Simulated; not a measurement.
# Pd4Rb4, r2SCAN: a self-consistent calculation at fixed positions

Program: an electronic-structure code (development build), plane waves with its own PAW datasets. The cell is disordered. It was generated, and needn't be a real material.

## Input

Lengths are in Å, energies in eV and positions fractional. Keys for the starting density, mixing and convergence are left out.

```yaml
crystal:
  lattice:
    - [6.979259, 1.547155, 0.431951]
    - [-0.905314, 7.20095, -0.164476]
    - [0.530415, 2.127708, 5.996386]
  atoms:
    - { symbol: Pd, position: [0.570133, 0.058953, 0.003031] }
    - { symbol: Pd, position: [0.969583, 0.448233, 0.645196] }
    - { symbol: Pd, position: [0.791352, 0.707518, 0.97729] }
    - { symbol: Pd, position: [0.051163, 0.003865, 0.705401] }
    - { symbol: Rb, position: [0.210381, 0.748735, 0.170964] }
    - { symbol: Rb, position: [0.434926, 0.283929, 0.512966] }
    - { symbol: Rb, position: [0.029787, 0.263253, 0.177102] }
    - { symbol: Rb, position: [0.612713, 0.768272, 0.512749] }
kpoints:
  mp_grid: { grid: [3, 3, 3], shift: [0.0, 0.0, 0.5] }
magnetization:
  spin_polarized: false
scf:
  occupations: { method: fermi_dirac, width: 0.0307 }
  lower_state_search: "off"
hamiltonian:
  pseudopotentials: { kind: paw }
  xc: r2scan
basis:
  ecutwfc: 500
```

## Result

- Free energy: -41051.3356 eV per cell, -5131.4170 eV per atom (its zero depends on the PAW datasets)
- Energy extrapolated to zero smearing: -41051.3285 eV per cell
- Valence electrons: 108
- k-points at the start of the run: 14
- Spin: not polarised

Electrons near each atom are the smooth valence density's integral over a sphere (radii in Å: Pd 1.40, Rb 1.40). The spheres may overlap, only waves up to 11 Å⁻¹ are summed, and the values aren't ionic charges.

| Atom | Electrons |
|---|---|
| Pd 1 | 17.08 |
| Pd 2 | 17.07 |
| Pd 3 | 17.07 |
| Pd 4 | 17.05 |
| Rb 5 | 7.47 |
| Rb 6 | 7.46 |
| Rb 7 | 7.46 |
| Rb 8 | 7.46 |

Long-wave Fourier components of the smooth valence density, as its integral over the cell times exp(-iG·r), in electrons:

| h k l | d, Å | Re | Im |
|---|---|---|---|
| 1 0 0 | 6.999 | 18.1 | 14.4 |
| 0 1 0 | 6.924 | 10.7 | 4.47 |
| 0 0 1 | 5.980 | 10.2 | 19.0 |
| 0 1 1 | 5.349 | 17.8 | 15.5 |
| 1 0 1 | 5.050 | -15.4 | 34.8 |
| 1 1 0 | 5.000 | -26.5 | -4.55 |
| 1 -1 0 | 4.848 | -0.99 | -4.17 |
| 1 1 1 | 4.718 | -6.43 | 10.1 |
| 1 0 -1 | 4.169 | -3.54 | -3.04 |
| 0 1 -1 | 3.994 | 12.3 | 8.73 |
| 1 -1 -1 | 3.899 | -12.8 | -12.8 |
| 1 -1 1 | 3.646 | 1.46 | 3.96 |
| 2 0 0 | 3.500 | 24.0 | -12.2 |
| 0 2 0 | 3.462 | 2.78 | -4.25 |

This state isn't known to be the ground state.
